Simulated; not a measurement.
# SiK2F6Pb, PBE: a self-consistent calculation at fixed positions

Program: an electronic-structure code (development build), plane waves with its own PAW datasets. The cell is a crystal's, with a point defect. It was generated, and needn't be a real material.

## Input

Lengths are in Å, energies in eV and positions fractional. Keys for the starting density, mixing and convergence are left out.

```yaml
crystal:
  lattice:
    - [-0.028221, 4.283649, 4.232197]
    - [4.248959, -0.008319, 4.212296]
    - [4.272833, 4.287622, -0.032193]
  atoms:
    - { symbol: Si, position: [0.988596, 0.014327, 0.99596] }
    - { symbol: K, position: [0.250788, 0.259875, 0.235968] }
    - { symbol: K, position: [0.739089, 0.748508, 0.749893] }
    - { symbol: F, position: [0.777652, 0.213772, 0.196411] }
    - { symbol: F, position: [0.223458, 0.771246, 0.201639] }
    - { symbol: F, position: [0.208926, 0.791488, 0.791078] }
    - { symbol: F, position: [0.786279, 0.225397, 0.778832] }
    - { symbol: F, position: [0.177966, 0.205957, 0.803233] }
    - { symbol: F, position: [0.768981, 0.80551, 0.213026] }
    - { symbol: Pb, position: [0.475409, 0.476756, 0.485151] }
kpoints:
  mp_grid: { grid: [4, 4, 4], shift: [0.5, 0.0, 0.0] }
magnetization:
  spin_polarized: false
scf:
  occupations: { method: fermi_dirac }
  lower_state_search: "off"
hamiltonian:
  pseudopotentials: { kind: paw }
  xc: pbe
basis:
  ecutwfc: 420
```

## Result

- Free energy: -20473.2825 eV per cell, -2047.3283 eV per atom (its zero depends on the PAW datasets)
- Energy extrapolated to zero smearing: -20473.2399 eV per cell
- Valence electrons: 78
- k-points at the start of the run: 32
- Spin: not polarised

Electrons near each atom are the smooth valence density's integral over a sphere (radii in Å: Si 1.40, K 1.40, F 0.96, Pb 1.40). The spheres may overlap, only waves up to 11 Å⁻¹ are summed, and the values aren't ionic charges.

| Atom | Electrons |
|---|---|
| Si 1 | 6.47 |
| K 2 | 7.84 |
| K 3 | 7.84 |
| F 4 | 6.80 |
| F 5 | 6.74 |
| F 6 | 6.73 |
| F 7 | 6.75 |
| F 8 | 6.85 |
| F 9 | 6.73 |
| Pb 10 | 12.04 |

Long-wave Fourier components of the smooth valence density, as its integral over the cell times exp(-iG·r), in electrons:

| h k l | d, Å | Re | Im |
|---|---|---|---|
| 0 0 1 | 4.951 | 2.51 | -0.75 |
| 1 0 0 | 4.945 | -0.10 | -0.86 |
| 0 1 0 | 4.914 | -0.01 | -1.83 |
| 1 1 1 | 4.901 | 4.50 | -3.21 |
| 1 0 1 | 4.290 | 12.1 | 3.73 |
| 0 1 1 | 4.275 | 12.7 | 1.59 |
| 1 1 0 | 4.238 | 13.1 | 1.58 |
| 1 -1 0 | 3.030 | 9.14 | 2.84 |
| 1 0 -1 | 3.028 | 10.9 | -2.65 |
| 1 1 2 | 3.026 | 10.4 | 2.94 |
| 0 1 -1 | 3.019 | 10.2 | -0.62 |
| 2 1 1 | 3.010 | 9.75 | 3.66 |
| 1 2 1 | 2.991 | 10.0 | 3.72 |
| 1 0 2 | 2.587 | -5.77 | -2.06 |

This state isn't known to be the ground state.
